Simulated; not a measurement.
# Cs2B2N6Mg, a composed functional: a self-consistent calculation at fixed positions

Program: an electronic-structure code (development build), plane waves with its own PAW datasets. The cell is a known structure type with other elements put in, then strained and with its atoms displaced. It was generated, and needn't be a real material.

## Input

Lengths are in Å, energies in eV and positions fractional. Keys for the starting density, mixing and convergence are left out.

```yaml
crystal:
  lattice:
    - [2.80301, 4.730051, 0.05079]
    - [-2.701493, 4.67144, 0.030942]
    - [-0.013383, -3.085197, 5.53606]
  atoms:
    - { symbol: Cs, position: [0.221141, 0.229829, 0.672919] }
    - { symbol: Cs, position: [0.774823, 0.776997, 0.315531] }
    - { symbol: B, position: [0.409314, 0.412247, 0.237128] }
    - { symbol: B, position: [0.596986, 0.586136, 0.776666] }
    - { symbol: "N", position: [0.250335, 0.707816, 0.226822] }
    - { symbol: "N", position: [0.251329, 0.260925, 0.221558] }
    - { symbol: "N", position: [0.701579, 0.253666, 0.223075] }
    - { symbol: "N", position: [0.735159, 0.296499, 0.767322] }
    - { symbol: "N", position: [0.2911, 0.74509, 0.774657] }
    - { symbol: "N", position: [0.747614, 0.737509, 0.773674] }
    - { symbol: Mg, position: [0.009298, 0.008666, 0.012007] }
kpoints:
  mp_grid: { grid: [4, 4, 3], shift: [0.0, 0.0, 0.5] }
magnetization:
  spin_polarized: false
scf:
  occupations: { method: fermi_dirac }
  lower_state_search: "off"
hamiltonian:
  pseudopotentials: { kind: paw }
  xc: { exchange: { b88: 0.88, rpw86: 0.12 }, correlation: vwn5 }
basis:
  ecutwfc: 420
```

## Result

- Free energy: -16128.6434 eV per cell, -1466.2403 eV per atom (its zero depends on the PAW datasets)
- Energy extrapolated to zero smearing: -16128.4666 eV per cell
- Valence electrons: 64
- k-points at the start of the run: 26
- Spin: not polarised

Electrons near each atom are the smooth valence density's integral over a sphere (radii in Å: Cs 1.40, B 1.15, N 1.02, Mg 1.40). The spheres may overlap, only waves up to 11 Å⁻¹ are summed, and the values aren't ionic charges.

| Atom | Electrons |
|---|---|
| Cs 1 | 6.79 |
| Cs 2 | 6.79 |
| B 3 | 4.84 |
| B 4 | 4.87 |
| N 5 | 4.87 |
| N 6 | 4.89 |
| N 7 | 4.86 |
| N 8 | 4.93 |
| N 9 | 4.80 |
| N 10 | 4.82 |
| Mg 11 | 9.56 |

Long-wave Fourier components of the smooth valence density, as its integral over the cell times exp(-iG·r), in electrons:

| h k l | d, Å | Re | Im |
|---|---|---|---|
| 0 0 1 | 5.563 | 7.88 | -0.83 |
| 1 0 0 | 4.626 | 3.95 | -0.46 |
| 0 1 0 | 4.532 | 3.29 | -0.49 |
| 1 1 -1 | 4.503 | 2.58 | -0.50 |
| 1 0 -1 | 4.130 | 8.44 | 0.38 |
| 1 1 0 | 4.125 | 8.15 | -0.44 |
| 0 1 -1 | 4.094 | 8.30 | 0.92 |
| 1 0 1 | 3.171 | 3.08 | -1.00 |
| 0 1 1 | 3.126 | 3.29 | -1.00 |
| 1 1 -2 | 3.093 | 3.18 | -0.47 |
| 0 0 2 | 2.781 | -16.7 | -1.61 |
| 1 -1 0 | 2.752 | 8.40 | -0.42 |
| 2 1 -1 | 2.748 | 8.38 | -0.65 |
| 1 1 1 | 2.744 | 16.5 | -1.12 |

This state isn't known to be the ground state.
